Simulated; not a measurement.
# La8S8F8, a composed functional: a self-consistent calculation at fixed positions

Program: an electronic-structure code (development build), plane waves with its own PAW datasets. The cell is strained, with displaced atoms. It was generated, and needn't be a real material.

## Input

Lengths are in Å, energies in eV and positions fractional. Keys for the starting density, mixing and convergence are left out.

```yaml
crystal:
  lattice:
    - [8.121789, -0.183607, 0.128264]
    - [-0.183607, 8.144598, 0.045519]
    - [0.11108, 0.039421, 6.763695]
  atoms:
    - { symbol: La, position: [0.104927, 0.165016, 0.242865] }
    - { symbol: La, position: [0.089792, 0.662763, 0.214833] }
    - { symbol: La, position: [0.624637, 0.154358, 0.201444] }
    - { symbol: La, position: [0.587663, 0.624936, 0.221315] }
    - { symbol: La, position: [0.344196, 0.36016, 0.804064] }
    - { symbol: La, position: [0.360089, 0.873988, 0.795003] }
    - { symbol: La, position: [0.882823, 0.370347, 0.746555] }
    - { symbol: La, position: [0.907602, 0.880931, 0.759832] }
    - { symbol: S, position: [0.135045, 0.149014, 0.647965] }
    - { symbol: S, position: [0.133199, 0.616311, 0.653756] }
    - { symbol: S, position: [0.63608, 0.116064, 0.66722] }
    - { symbol: S, position: [0.647568, 0.710347, 0.659872] }
    - { symbol: S, position: [0.408067, 0.393326, 0.37217] }
    - { symbol: S, position: [0.403714, 0.868994, 0.32113] }
    - { symbol: S, position: [0.896897, 0.402218, 0.321645] }
    - { symbol: S, position: [0.873163, 0.872456, 0.362131] }
    - { symbol: F, position: [0.40619, 0.148369, 0.983998] }
    - { symbol: F, position: [0.353393, 0.60361, 0.043528] }
    - { symbol: F, position: [0.903582, 0.114476, 0.988732] }
    - { symbol: F, position: [0.887483, 0.621263, 0.968473] }
    - { symbol: F, position: [0.132907, 0.384029, 0.01561] }
    - { symbol: F, position: [0.142887, 0.861543, 0.015745] }
    - { symbol: F, position: [0.683297, 0.381738, 0.01108] }
    - { symbol: F, position: [0.627521, 0.845763, 0.015894] }
kpoints:
  mp_grid: { grid: [3, 3, 3], shift: [0.5, 0.0, 0.0] }
magnetization:
  spin_polarized: false
scf:
  occupations: { method: fermi_dirac }
  lower_state_search: "off"
hamiltonian:
  pseudopotentials: { kind: paw }
  xc:
    exchange: { pbe: { weight: 1.0, kappa: 1.251, mu: 0.1102 } }
    correlation: pbesol
total_charge: -1
basis:
  ecutwfc: 420
```

## Result

- Free energy: -62682.1279 eV per cell, -2611.7553 eV per atom (its zero depends on the PAW datasets)
- Energy extrapolated to zero smearing: -62682.0705 eV per cell
- Valence electrons: 193
- k-points at the start of the run: 14
- Spin: not polarised

Electrons near each atom are the smooth valence density's integral over a sphere (radii in Å: La 1.40, S 1.32, F 0.96). The spheres may overlap, only waves up to 11 Å⁻¹ are summed, and the values aren't ionic charges.

| Atom | Electrons |
|---|---|
| La 1 | 8.27 |
| La 2 | 8.41 |
| La 3 | 8.21 |
| La 4 | 8.41 |
| La 5 | 8.39 |
| La 6 | 8.22 |
| La 7 | 8.23 |
| La 8 | 8.34 |
| S 9 | 5.53 |
| S 10 | 5.42 |
| S 11 | 5.34 |
| S 12 | 5.40 |
| S 13 | 5.47 |
| S 14 | 5.40 |
| S 15 | 5.51 |
| S 16 | 5.44 |
| F 17 | 6.77 |
| F 18 | 6.75 |
| F 19 | 6.72 |
| F 20 | 6.72 |
| F 21 | 6.76 |
| F 22 | 6.80 |
| F 23 | 6.74 |
| F 24 | 6.72 |

Long-wave Fourier components of the smooth valence density, as its integral over the cell times exp(-iG·r), in electrons:

| h k l | d, Å | Re | Im |
|---|---|---|---|
| 0 1 0 | 8.138 | -2.77 | 0.89 |
| 1 0 0 | 8.112 | 5.97 | -1.35 |
| 0 0 1 | 6.761 | 41.7 | -1.58 |
| 1 -1 0 | 5.880 | -1.69 | 3.39 |
| 1 1 0 | 5.619 | -2.48 | 1.30 |
| 1 0 1 | 5.279 | -0.55 | 2.31 |
| 0 1 1 | 5.232 | -1.15 | 5.20 |
| 0 1 -1 | 5.169 | -4.39 | -5.73 |
| 1 0 -1 | 5.112 | -1.82 | -7.02 |
| 1 -1 1 | 4.469 | -2.94 | -1.90 |
| 1 -1 -1 | 4.405 | -6.14 | -2.45 |
| 1 1 1 | 4.389 | -0.44 | -5.77 |
| 1 1 -1 | 4.257 | 3.80 | 7.23 |
| 0 2 0 | 4.069 | -12.1 | 3.63 |

This state isn't known to be the ground state.
